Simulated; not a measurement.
# Cl8PrLi6, PBE: a self-consistent calculation at fixed positions

Program: an electronic-structure code (development build), plane waves with its own PAW datasets. The cell is a known structure type with other elements put in, then strained and with its atoms displaced. It was generated, and needn't be a real material.

## Input

Lengths are in Å, energies in eV and positions fractional. Keys for the starting density, mixing and convergence are left out.

```yaml
crystal:
  lattice:
    - [0.076855, 5.490047, 5.43858]
    - [5.21584, 0.039793, 5.475642]
    - [5.067762, 5.379031, 0.187871]
  atoms:
    - { symbol: Cl, position: [0.258199, 0.25332, 0.236607] }
    - { symbol: Cl, position: [0.752167, 0.740213, 0.757788] }
    - { symbol: Pr, position: [0.003337, 0.979102, 0.987254] }
    - { symbol: Li, position: [0.497981, 0.020926, 0.988116] }
    - { symbol: Li, position: [0.49409, 0.005368, 0.490674] }
    - { symbol: Li, position: [0.003189, 0.479805, 0.504451] }
    - { symbol: Li, position: [0.019887, 0.497549, 0.991621] }
    - { symbol: Li, position: [0.498467, 0.51153, 0.989107] }
    - { symbol: Li, position: [0.008498, 0.997915, 0.504713] }
    - { symbol: Cl, position: [0.774522, 0.22145, 0.254306] }
    - { symbol: Cl, position: [0.230056, 0.758776, 0.240924] }
    - { symbol: Cl, position: [0.231018, 0.768714, 0.743451] }
    - { symbol: Cl, position: [0.743242, 0.258293, 0.755898] }
    - { symbol: Cl, position: [0.227009, 0.256378, 0.776648] }
    - { symbol: Cl, position: [0.754472, 0.756504, 0.250605] }
kpoints:
  mp_grid: { grid: [3, 3, 3], shift: [0.5, 0.5, 0.5] }
magnetization:
  spin_polarized: false
scf:
  occupations: { method: fermi_dirac }
  lower_state_search: "off"
hamiltonian:
  pseudopotentials: { kind: paw }
  xc: pbe
basis:
  ecutwfc: 420
```

## Result

- Free energy: -16822.6993 eV per cell, -1121.5133 eV per atom (its zero depends on the PAW datasets)
- Energy extrapolated to zero smearing: -16822.3814 eV per cell
- Valence electrons: 87
- k-points at the start of the run: 14
- Spin: not polarised

Electrons near each atom are the smooth valence density's integral over a sphere (radii in Å: Cl 1.28, Pr 1.40, Li 1.40). The spheres may overlap, only waves up to 11 Å⁻¹ are summed, and the values aren't ionic charges.

| Atom | Electrons |
|---|---|
| Cl 1 | 6.25 |
| Cl 2 | 6.23 |
| Pr 3 | 10.88 |
| Li 4 | 2.54 |
| Li 5 | 2.51 |
| Li 6 | 2.54 |
| Li 7 | 2.63 |
| Li 8 | 2.55 |
| Li 9 | 2.57 |
| Cl 10 | 6.29 |
| Cl 11 | 6.30 |
| Cl 12 | 6.42 |
| Cl 13 | 6.29 |
| Cl 14 | 6.29 |
| Cl 15 | 6.31 |

Long-wave Fourier components of the smooth valence density, as its integral over the cell times exp(-iG·r), in electrons:

| h k l | d, Å | Re | Im |
|---|---|---|---|
| 1 1 1 | 6.221 | 10.9 | 2.69 |
| 0 1 0 | 6.167 | 11.5 | 0.85 |
| 1 0 0 | 6.098 | 13.2 | -0.74 |
| 0 0 1 | 5.934 | 12.0 | 1.24 |
| 1 0 1 | 5.413 | 4.98 | -0.79 |
| 1 1 0 | 5.358 | 5.03 | 1.54 |
| 0 1 1 | 5.099 | 4.53 | -0.80 |
| 2 1 1 | 3.863 | 3.68 | 0.47 |
| 1 2 1 | 3.776 | 3.36 | 3.26 |
| 0 1 -1 | 3.755 | 3.31 | 1.16 |
| 1 -1 0 | 3.739 | 3.88 | -1.38 |
| 1 1 2 | 3.685 | 3.08 | -0.31 |
| 1 0 -1 | 3.616 | 3.46 | -1.74 |
| 2 2 1 | 3.280 | 5.89 | 1.01 |

This state isn't known to be the ground state.
